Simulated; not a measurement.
# P6Ti8, PBE: a self-consistent calculation at fixed positions

Program: an electronic-structure code (development build), plane waves with its own PAW datasets. The cell is disordered. It was generated, and needn't be a real material.

## Input

Lengths are in Å, energies in eV and positions fractional. Keys for the starting density, mixing and convergence are left out.

```yaml
crystal:
  lattice:
    - [5.432107, -1.283274, 0.711397]
    - [-0.753069, 6.626076, -0.577398]
    - [-0.16371, -0.390526, 6.465293]
  atoms:
    - { symbol: P, position: [0.49468, 0.880126, 0.318482] }
    - { symbol: P, position: [0.956247, 0.496842, 0.776007] }
    - { symbol: P, position: [0.618257, 0.215031, 0.888244] }
    - { symbol: P, position: [0.195993, 0.26242, 0.323888] }
    - { symbol: P, position: [0.814226, 0.490893, 0.096611] }
    - { symbol: P, position: [0.382656, 0.065594, 0.140497] }
    - { symbol: Ti, position: [0.57293, 0.573162, 0.409005] }
    - { symbol: Ti, position: [0.92285, 0.875974, 0.179607] }
    - { symbol: Ti, position: [0.333785, 0.260774, 0.657202] }
    - { symbol: Ti, position: [0.780366, 0.208157, 0.49862] }
    - { symbol: Ti, position: [0.264117, 0.831653, 0.665618] }
    - { symbol: Ti, position: [0.030271, 0.243903, 0.999203] }
    - { symbol: Ti, position: [0.476473, 0.596909, 0.987614] }
    - { symbol: Ti, position: [0.79121, 0.890367, 0.726851] }
kpoints:
  mp_grid: { grid: [4, 3, 3], shift: [0.0, 0.0, 0.0] }
magnetization:
  spin_polarized: false
scf:
  occupations: { method: fermi_dirac }
  lower_state_search: "off"
hamiltonian:
  pseudopotentials: { kind: paw }
  xc: pbe
basis:
  ecutwfc: 420
```

## Result

- Free energy: -24532.1864 eV per cell, -1752.2990 eV per atom (its zero depends on the PAW datasets)
- Energy extrapolated to zero smearing: -24531.9322 eV per cell
- Valence electrons: 126
- k-points at the start of the run: 19
- Spin: not polarised

Electrons near each atom are the smooth valence density's integral over a sphere (radii in Å: P 1.39, Ti 1.40). The spheres may overlap, only waves up to 11 Å⁻¹ are summed, and the values aren't ionic charges.

| Atom | Electrons |
|---|---|
| P 1 | 5.12 |
| P 2 | 4.99 |
| P 3 | 5.42 |
| P 4 | 5.19 |
| P 5 | 5.38 |
| P 6 | 5.29 |
| Ti 7 | 11.17 |
| Ti 8 | 11.13 |
| Ti 9 | 11.19 |
| Ti 10 | 11.15 |
| Ti 11 | 10.91 |
| Ti 12 | 11.40 |
| Ti 13 | 10.94 |
| Ti 14 | 10.89 |

Long-wave Fourier components of the smooth valence density, as its integral over the cell times exp(-iG·r), in electrons:

| h k l | d, Å | Re | Im |
|---|---|---|---|
| 0 0 1 | 6.396 | -0.50 | 7.87 |
| 0 1 0 | 6.244 | 4.31 | -4.26 |
| 1 0 0 | 5.267 | -4.42 | 7.41 |
| 1 -1 0 | 4.917 | 19.0 | 9.73 |
| 0 1 -1 | 4.737 | -7.44 | -1.86 |
| 0 1 1 | 4.240 | -1.52 | 5.29 |
| 1 -1 1 | 4.224 | 6.63 | -1.77 |
| 1 0 1 | 4.216 | 17.7 | -3.35 |
| 1 0 -1 | 3.931 | 2.83 | -0.35 |
| 1 -1 -1 | 3.638 | 7.47 | 14.1 |
| 1 1 0 | 3.491 | 10.1 | -6.37 |
| 0 0 2 | 3.198 | 3.29 | -11.6 |
| 1 -2 0 | 3.195 | -10.2 | -8.00 |
| 0 2 0 | 3.122 | -15.1 | 5.30 |

This state isn't known to be the ground state.
